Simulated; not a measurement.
# AgCd2Au, PBE: a self-consistent calculation at fixed positions

Program: an electronic-structure code (development build), plane waves with its own PAW datasets. The cell matches entry 2310024 of the Crystallography Open Database, at 0.998 times its volume per atom.

## Input

Lengths are in Å, energies in eV and positions fractional. Keys for the starting density, mixing and convergence are left out.

```yaml
crystal:
  lattice:
    - [0.0, 3.32084, 3.32084]
    - [3.32084, 0.0, 3.32084]
    - [3.32084, 3.32084, 0.0]
  atoms:
    - { symbol: Ag, position: [0.0, 0.0, 0.0] }
    - { symbol: Cd, position: [0.25, 0.25, 0.25] }
    - { symbol: Cd, position: [0.75, 0.75, 0.75] }
    - { symbol: Au, position: [0.5, 0.5, 0.5] }
kpoints:
  mp_grid: { grid: [5, 5, 5], shift: [0.0, 0.0, 0.0] }
magnetization:
  spin_polarized: false
scf:
  occupations: { method: fermi_dirac }
  lower_state_search: "off"
hamiltonian:
  pseudopotentials: { kind: paw }
  xc: pbe
basis:
  ecutwfc: 420
```

## Result

- Free energy: -37249.3014 eV per cell, -9312.3254 eV per atom (its zero depends on the PAW datasets)
- Energy extrapolated to zero smearing: -37249.2825 eV per cell
- Valence electrons: 78
- k-points at the start of the run: 10
- Spin: not polarised

Electrons near each atom are the smooth valence density's integral over a sphere (radii in Å: Ag 1.40, Cd 1.40, Au 1.40). The spheres may overlap, only waves up to 11 Å⁻¹ are summed, and the values aren't ionic charges.

| Atom | Electrons |
|---|---|
| Ag 1 | 18.09 |
| Cd 2 | 18.81 |
| Cd 3 | 18.81 |
| Au 4 | 17.87 |

Long-wave Fourier components of the smooth valence density, as the integral over the cell of the density times exp(-iG·r), in electrons:

| h k l | d, Å | Re | Im |
|---|---|---|---|
| 0 0 1 | 3.835 | 0.62 | 0.00 |
| 0 1 0 | 3.835 | 0.62 | 0.00 |
| 1 0 0 | 3.835 | 0.62 | 0.00 |
| 1 1 1 | 3.835 | 0.62 | 0.00 |
| 0 1 1 | 3.321 | -2.42 | 0.00 |
| 1 0 1 | 3.321 | -2.42 | 0.00 |
| 1 1 0 | 3.321 | -2.42 | 0.00 |
| 0 1 -1 | 2.348 | 41.1 | 0.00 |
| 1 0 -1 | 2.348 | 41.1 | 0.00 |
| 1 2 1 | 2.348 | 41.1 | 0.00 |
| 1 -1 0 | 2.348 | 41.1 | 0.00 |
| 2 1 1 | 2.348 | 41.1 | 0.00 |
| 1 1 2 | 2.348 | 41.1 | 0.00 |
| 0 2 1 | 2.002 | 1.33 | 0.00 |

This state isn't known to be the ground state.
